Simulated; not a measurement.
# Mn2N2, PBEsol with spin-orbit coupling: a self-consistent calculation at fixed positions

Program: an electronic-structure code (development build), plane waves with its own PAW datasets. The cell is a known structure type with other elements put in, at an estimated volume. It was generated, and needn't be a real material.

## Input

Lengths are in Å, energies in eV and positions fractional. Keys for the starting density, mixing and convergence are left out.

```yaml
crystal:
  lattice:
    - [0.0, 2.043317, 2.043317]
    - [2.043317, 0.0, 2.043317]
    - [4.086634, 4.086634, 0.0]
  atoms:
    - { symbol: Mn, position: [0.5, 0.5, 0.25], spin: 3.39, spin_axis: [0.0, 0.0, 1.0] }
    - { symbol: "N", position: [0.0, 0.0, 0.0] }
    - { symbol: Mn, position: [0.5, 0.5, 0.75], spin: 3.39, spin_axis: [1.0, 0.0, 0.0] }
    - { symbol: "N", position: [0.0, 0.0, 0.5] }
kpoints:
  mp_grid: { grid: [7, 7, 4], shift: [0.5, 0.5, 0.0] }
magnetization:
  noncollinear: true
  spin_orbit: true
scf:
  occupations: { method: fermi_dirac, width: 0.0768 }
hamiltonian:
  pseudopotentials: { kind: paw_fr }
  xc: pbesol
basis:
  ecutwfc: 420
```

## Result

The moments were held by a constraint that the input above leaves out: spin_locking {"lock_directions": true}.

- Free energy: -8495.9276 eV per cell, -2123.9819 eV per atom (its zero depends on the PAW datasets)
- Energy extrapolated to zero smearing: -8495.9041 eV per cell
- Valence electrons: 40
- k-points at the start of the run: 99
- Spin: spinor wavefunctions
- Total spin moment of the cell: about (2.5, 0.0, 2.5) μB

Electrons near each atom are the smooth valence density's integral over a sphere (radii in Å: Mn 1.40, N 1.02). The spheres may overlap, only waves up to 11 Å⁻¹ are summed, and the values aren't ionic charges. The spin moments are the program's own, under a smooth weight round each atom that overlaps its neighbours', so an atom can show some of a neighbour's spin and they needn't add up to the total.

| Atom | Electrons | Spin moment (x, y, z), μB |
|---|---|---|
| Mn 1 | 15.33 | 0.01, 0.00, 2.31 |
| N 2 | 5.00 | 0.25, 0.00, 0.25 |
| Mn 3 | 15.33 | 2.31, 0.00, 0.01 |
| N 4 | 5.00 | 0.25, 0.00, 0.25 |

Long-wave Fourier components of the smooth valence density, as its integral over the cell times exp(-iG·r), in electrons:

| h k l | d, Å | Re | Im |
|---|---|---|---|
| 0 0 2 | 2.359 | -12.2 | 0.00 |
| 0 1 0 | 2.359 | -12.2 | 0.00 |
| 1 0 0 | 2.359 | -12.2 | 0.00 |
| 1 1 2 | 2.359 | -12.2 | 0.00 |
| 0 1 2 | 2.043 | 19.5 | 0.00 |
| 1 0 2 | 2.043 | 19.5 | 0.00 |
| 1 1 0 | 2.043 | 19.5 | 0.00 |
| 0 1 -2 | 1.445 | 11.6 | 0.00 |
| 1 0 -2 | 1.445 | 11.6 | 0.00 |
| 1 1 4 | 1.445 | 11.6 | 0.00 |
| 1 -1 0 | 1.445 | 11.6 | 0.00 |
| 1 2 2 | 1.445 | 11.6 | 0.00 |
| 2 1 2 | 1.445 | 11.6 | 0.00 |
| 0 1 4 | 1.232 | -6.20 | 0.00 |
